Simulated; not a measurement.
# OH2, HSE06: a self-consistent calculation at fixed positions

Program: an electronic-structure code (development build), plane waves with its own PAW datasets. The system is an isolated atom, molecule or cluster in a periodic box.

## Input

Lengths are in Å, energies in eV and positions fractional. Keys for the starting density, mixing and convergence are left out.

```yaml
crystal:
  lattice:
    - [11.375341, 0.0, 0.0]
    - [0.0, 10.678476, 0.0]
    - [0.0, 0.0, 10.613802]
  atoms:
    - { symbol: O, position: [0.494313774, 0.524320793, 0.529597186] }
    - { symbol: H, position: [0.561089005, 0.532446185, 0.470402814] }
    - { symbol: H, position: [0.438910995, 0.467553815, 0.489024767] }
kpoints:
  mp_grid: { grid: [1, 1, 1], shift: [0, 0, 0] }
magnetization:
  spin_polarized: false
scf:
  occupations: { method: gaussian, width: 0.0518 }
hamiltonian:
  pseudopotentials: { kind: paw }
  xc: hse06
basis:
  ecutwfc: 420
```

## Result

- Free energy: -599.0589 eV per cell, -199.6863 eV per atom (its zero depends on the PAW datasets)
- Valence electrons: 8
- k-points at the start of the run: 1
- Spin: not polarised

Electrons near each atom are the smooth valence density's integral over a sphere (radii in Å: O 0.95, H 0.66). The spheres may overlap, only waves up to 11 Å⁻¹ are summed, and the values aren't ionic charges.

| Atom | Electrons |
|---|---|
| O 1 | 5.95 |
| H 2 | 1.00 |
| H 3 | 1.03 |

Long-wave Fourier components of the smooth valence density, as its integral over the cell times exp(-iG·r), in electrons:

| h k l | d, Å | Re | Im |
|---|---|---|---|
| 1 0 0 | 11.375 | -7.70 | -0.23 |
| 0 1 0 | 10.678 | -7.64 | 0.98 |
| 0 0 1 | 10.614 | -7.62 | 1.02 |
| 1 1 0 | 7.785 | 7.33 | -0.73 |
| 1 -1 0 | 7.785 | 7.38 | 1.17 |
| 1 0 1 | 7.760 | 7.39 | -0.78 |
| 1 0 -1 | 7.760 | 7.28 | 1.23 |
| 0 1 1 | 7.528 | 7.13 | -1.91 |
| 0 1 -1 | 7.528 | 7.43 | 0.05 |
| 1 1 1 | 6.278 | -6.89 | 1.67 |
| 1 1 -1 | 6.278 | -7.08 | -0.29 |
| 1 -1 1 | 6.278 | -7.24 | -0.17 |
| 1 -1 -1 | 6.278 | -6.84 | -2.06 |
| 2 0 0 | 5.688 | 6.87 | 0.42 |

This state isn't known to be the ground state.
